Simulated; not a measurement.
# CTl, a composed functional: a self-consistent calculation at fixed positions

Program: an electronic-structure code (development build), plane waves with its own PAW datasets. The cell is a crystal's, with a point defect. It was generated, and needn't be a real material.

## Input

Lengths are in Å, energies in eV and positions fractional. Keys for the starting density, mixing and convergence are left out.

```yaml
crystal:
  lattice:
    - [3.992681, 0.048614, -0.035554]
    - [0.048614, 4.123013, -0.047084]
    - [-0.035554, -0.047084, 4.055645]
  atoms:
    - { symbol: C, position: [0.9524, 0.969356, 0.9317] }
    - { symbol: Tl, position: [0.497848, 0.439824, 0.504256] }
kpoints:
  mp_grid: { grid: [5, 5, 5], shift: [0.0, 0.0, 0.0] }
magnetization:
  spin_polarized: false
scf:
  occupations: { method: fermi_dirac }
  lower_state_search: "off"
hamiltonian:
  pseudopotentials: { kind: paw }
  xc: { exchange: { rpw86: 0.13, slater: 0.87 }, correlation: pbe }
basis:
  ecutwfc: 420
```

## Result

- Free energy: -11344.6063 eV per cell, -5672.3031 eV per atom (its zero depends on the PAW datasets)
- Energy extrapolated to zero smearing: -11344.5655 eV per cell
- Valence electrons: 17
- k-points at the start of the run: 63
- Spin: not polarised

Electrons near each atom are the smooth valence density's integral over a sphere (radii in Å: C 1.06, Tl 1.40). The spheres may overlap, only waves up to 11 Å⁻¹ are summed, and the values aren't ionic charges.

| Atom | Electrons |
|---|---|
| C 1 | 2.86 |
| Tl 2 | 11.04 |

Long-wave Fourier components of the smooth valence density, as its integral over the cell times exp(-iG·r), in electrons:

| h k l | d, Å | Re | Im |
|---|---|---|---|
| 0 1 0 | 4.121 | -5.51 | -2.75 |
| 0 0 1 | 4.054 | -6.29 | 1.41 |
| 1 0 0 | 3.991 | -6.10 | 0.70 |
| 0 1 -1 | 2.924 | 8.08 | 2.16 |
| 1 1 0 | 2.902 | 7.86 | 3.46 |
| 1 0 -1 | 2.869 | 8.47 | 0.01 |
| 0 1 1 | 2.858 | 7.68 | 3.37 |
| 1 -1 0 | 2.834 | 7.91 | -2.09 |
| 1 0 1 | 2.820 | 7.82 | 1.18 |
| 1 1 -1 | 2.392 | -3.34 | -2.02 |
| 1 1 1 | 2.328 | -3.86 | -0.72 |
| 1 -1 1 | 2.326 | -3.47 | 2.58 |
| 1 -1 -1 | 2.319 | -3.42 | 1.22 |
| 0 2 0 | 2.061 | 3.93 | 3.19 |

This state isn't known to be the ground state.
